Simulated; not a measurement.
# P3Ag3Ca3, PBE: a self-consistent calculation at fixed positions

Program: an electronic-structure code (development build), plane waves with its own PAW datasets. The cell is a slab in vacuum. It was generated, and needn't be a real material.

## Input

Lengths are in Å, energies in eV and positions fractional. Keys for the starting density, mixing and convergence are left out.

```yaml
crystal:
  lattice:
    - [6.962651, 0.0, 0.0]
    - [-3.564115, -6.010781, 0.0]
    - [0.0, 0.0, 19.16789583]
  atoms:
    - { symbol: P, position: [0.666354, 0.335857, 0.54985769] }
    - { symbol: P, position: [0.348611, 0.673738, 0.55218248] }
    - { symbol: Ag, position: [0.014821, 0.262096, 0.55484448] }
    - { symbol: Ag, position: [0.764998, 0.749395, 0.5532001] }
    - { symbol: Ag, position: [0.24277, 0.998588, 0.55655018] }
    - { symbol: Ca, position: [0.98888, 0.58145, 0.4477758] }
    - { symbol: Ca, position: [0.421548, 0.4053, 0.4455549] }
    - { symbol: Ca, position: [0.575541, 0.987365, 0.44344982] }
    - { symbol: P, position: [0.004127, 0.007235, 0.45037394] }
kpoints:
  mp_grid: { grid: [3, 3, 1], shift: [0.5, 0.0, 0.0] }
magnetization:
  spin_polarized: false
scf:
  occupations: { method: fermi_dirac }
  lower_state_search: "off"
hamiltonian:
  pseudopotentials: { kind: paw }
  xc: pbe
efield:
  axis: 3
  dipole_correction: true
basis:
  ecutwfc: 420
```

## Result

- Free energy: -30490.2419 eV per cell, -3387.8047 eV per atom (its zero depends on the PAW datasets)
- Energy extrapolated to zero smearing: -30490.1747 eV per cell
- Valence electrons: 102
- k-points at the start of the run: 5
- Spin: not polarised

Electrons near each atom are the smooth valence density's integral over a sphere (radii in Å: P 1.39, Ag 1.40, Ca 1.40). The spheres may overlap, only waves up to 11 Å⁻¹ are summed, and the values aren't ionic charges.

| Atom | Electrons |
|---|---|
| P 1 | 4.36 |
| P 2 | 4.32 |
| Ag 3 | 18.01 |
| Ag 4 | 18.05 |
| Ag 5 | 18.01 |
| Ca 6 | 8.48 |
| Ca 7 | 8.50 |
| Ca 8 | 8.46 |
| P 9 | 4.41 |

Long-wave Fourier components of the smooth valence density, as its integral over the cell times exp(-iG·r), in electrons:

| h k l | d, Å | Re | Im |
|---|---|---|---|
| 0 0 1 | 19.168 | -94.7 | 10.9 |
| 0 0 2 | 9.584 | 74.6 | -20.1 |
| 0 0 3 | 6.389 | -46.9 | 26.1 |
| 1 -1 0 | 6.061 | 12.4 | -2.56 |
| 0 1 0 | 6.011 | 9.96 | 0.18 |
| 1 0 0 | 5.989 | 12.6 | -1.09 |
| 1 -1 1 | 5.779 | -11.2 | 7.52 |
| 1 -1 -1 | 5.779 | -12.1 | -2.77 |
| 0 1 1 | 5.735 | -9.23 | 4.31 |
| 0 1 -1 | 5.735 | -9.08 | -4.77 |
| 1 0 1 | 5.716 | -10.8 | 6.91 |
| 1 0 -1 | 5.716 | -12.9 | -5.10 |
| 1 -1 2 | 5.122 | 8.68 | -11.5 |
| 1 -1 -2 | 5.122 | 10.2 | 7.72 |

This state isn't known to be the ground state.
